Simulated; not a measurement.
# Co2Ge2S2, r2SCAN: a self-consistent calculation at fixed positions

Program: an electronic-structure code (development build), plane waves with its own PAW datasets. The cell is a known structure type with other elements put in, at an estimated volume. It was generated, and needn't be a real material.

## Input

Lengths are in Å, energies in eV and positions fractional. Keys for the starting density, mixing and convergence are left out.

```yaml
crystal:
  lattice:
    - [4.52927, 0.0, 0.0]
    - [0.0, 5.439213, 0.0]
    - [0.0, 0.0, 3.3535]
  atoms:
    - { symbol: Co, position: [0.2806, 0.0, 0.0] }
    - { symbol: Co, position: [0.7194, 0.5, 0.5] }
    - { symbol: Ge, position: [0.0412, 0.374, 0.0] }
    - { symbol: Ge, position: [0.9588, 0.874, 0.5] }
    - { symbol: S, position: [0.454, 0.6337, 0.0] }
    - { symbol: S, position: [0.546, 0.1337, 0.5] }
kpoints:
  mp_grid: { grid: [4, 4, 5], shift: [0.0, 0.5, 0.5] }
magnetization:
  spin_polarized: false
scf:
  occupations: { method: fermi_dirac, width: 0.0502 }
  lower_state_search: "off"
hamiltonian:
  pseudopotentials: { kind: paw }
  xc: r2scan
basis:
  ecutwfc: 500
```

## Result

- Free energy: -20681.9781 eV per cell, -3446.9964 eV per atom (its zero depends on the PAW datasets)
- Energy extrapolated to zero smearing: -20681.9637 eV per cell
- Valence electrons: 74
- k-points at the start of the run: 18
- Spin: not polarised

Electrons near each atom are the smooth valence density's integral over a sphere (radii in Å: Co 1.39, Ge 1.40, S 1.32). The spheres may overlap, only waves up to 11 Å⁻¹ are summed, and the values aren't ionic charges.

| Atom | Electrons |
|---|---|
| Co 1 | 17.61 |
| Co 2 | 17.61 |
| Ge 3 | 13.21 |
| Ge 4 | 13.21 |
| S 5 | 5.73 |
| S 6 | 5.73 |

Long-wave Fourier components of the smooth valence density, as its integral over the cell times exp(-iG·r), in electrons:

| h k l | d, Å | Re | Im |
|---|---|---|---|
| 1 0 0 | 4.529 | 8.91 | 0.00 |
| 1 1 0 | 3.481 | -2.48 | -21.6 |
| 1 -1 0 | 3.481 | 2.48 | -21.6 |
| 0 1 1 | 2.855 | 8.36 | -9.85 |
| 0 1 -1 | 2.855 | 8.36 | -9.85 |
| 0 2 0 | 2.720 | 23.3 | 13.9 |
| 1 0 1 | 2.695 | 0.00 | -29.3 |
| 1 0 -1 | 2.695 | 0.00 | -29.3 |
| 1 1 1 | 2.415 | -13.5 | -13.9 |
| 1 1 -1 | 2.415 | -13.5 | -13.9 |
| 1 -1 1 | 2.415 | -13.5 | 13.9 |
| 1 -1 -1 | 2.415 | -13.5 | 13.9 |
| 1 2 0 | 2.332 | -3.98 | 18.6 |
| 1 -2 0 | 2.332 | -3.98 | -18.6 |

This state isn't known to be the ground state.
